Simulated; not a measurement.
# Ru2MnSn, r2SCAN: a self-consistent calculation at fixed positions

Program: an electronic-structure code (development build), plane waves with its own PAW datasets. The cell is a known structure type with other elements put in, then strained and with its atoms displaced. It was generated, and needn't be a real material.

## Input

Lengths are in Å, energies in eV and positions fractional. Keys for the starting density, mixing and convergence are left out.

```yaml
crystal:
  lattice:
    - [0.014056, 3.211885, 3.155388]
    - [3.242752, -0.014071, 3.183515]
    - [3.125018, 3.122278, 0.103663]
  atoms:
    - { symbol: Ru, position: [0.258079, 0.247271, 0.234987] }
    - { symbol: Ru, position: [0.754756, 0.738963, 0.758946] }
    - { symbol: Mn, position: [0.994652, 0.024236, 0.9966] }
    - { symbol: Sn, position: [0.457364, 0.484265, 0.51842] }
kpoints:
  mp_grid: { grid: [5, 5, 5], shift: [0.5, 0.0, 0.0] }
magnetization:
  spin_polarized: false
scf:
  occupations: { method: fermi_dirac }
  lower_state_search: "off"
hamiltonian:
  pseudopotentials: { kind: paw }
  xc: r2scan
basis:
  ecutwfc: 500
```

## Result

- Free energy: -21722.1436 eV per cell, -5430.5359 eV per atom (its zero depends on the PAW datasets)
- Energy extrapolated to zero smearing: -21722.0322 eV per cell
- Valence electrons: 61
- k-points at the start of the run: 63
- Spin: not polarised

Electrons near each atom are the smooth valence density's integral over a sphere (radii in Å: Ru 1.40, Mn 1.40, Sn 1.40). The spheres may overlap, only waves up to 11 Å⁻¹ are summed, and the values aren't ionic charges.

| Atom | Electrons |
|---|---|
| Ru 1 | 15.17 |
| Ru 2 | 15.15 |
| Mn 3 | 14.45 |
| Sn 4 | 12.58 |

Long-wave Fourier components of the smooth valence density, as the integral over the cell of the density times exp(-iG·r), in electrons:

| h k l | d, Å | Re | Im |
|---|---|---|---|
| 0 1 0 | 3.704 | 1.39 | -2.74 |
| 1 1 1 | 3.684 | 1.44 | -3.51 |
| 1 0 0 | 3.660 | 2.19 | -2.11 |
| 0 0 1 | 3.524 | 3.87 | 1.34 |
| 0 1 1 | 3.173 | -1.05 | -2.85 |
| 1 0 1 | 3.172 | -1.08 | 2.34 |
| 1 1 0 | 3.115 | -1.56 | 1.72 |
| 1 -1 0 | 2.282 | 28.4 | 1.43 |
| 1 2 1 | 2.272 | 27.9 | 0.92 |
| 2 1 1 | 2.251 | 27.4 | 2.20 |
| 1 1 2 | 2.207 | 27.3 | 0.72 |
| 0 1 -1 | 2.195 | 27.0 | 0.15 |
| 1 0 -1 | 2.177 | 26.5 | 1.48 |
| 0 2 1 | 1.947 | 1.68 | -2.48 |

This state isn't known to be the ground state. Spin polarisation was switched off, and a magnetic state may lie much lower.
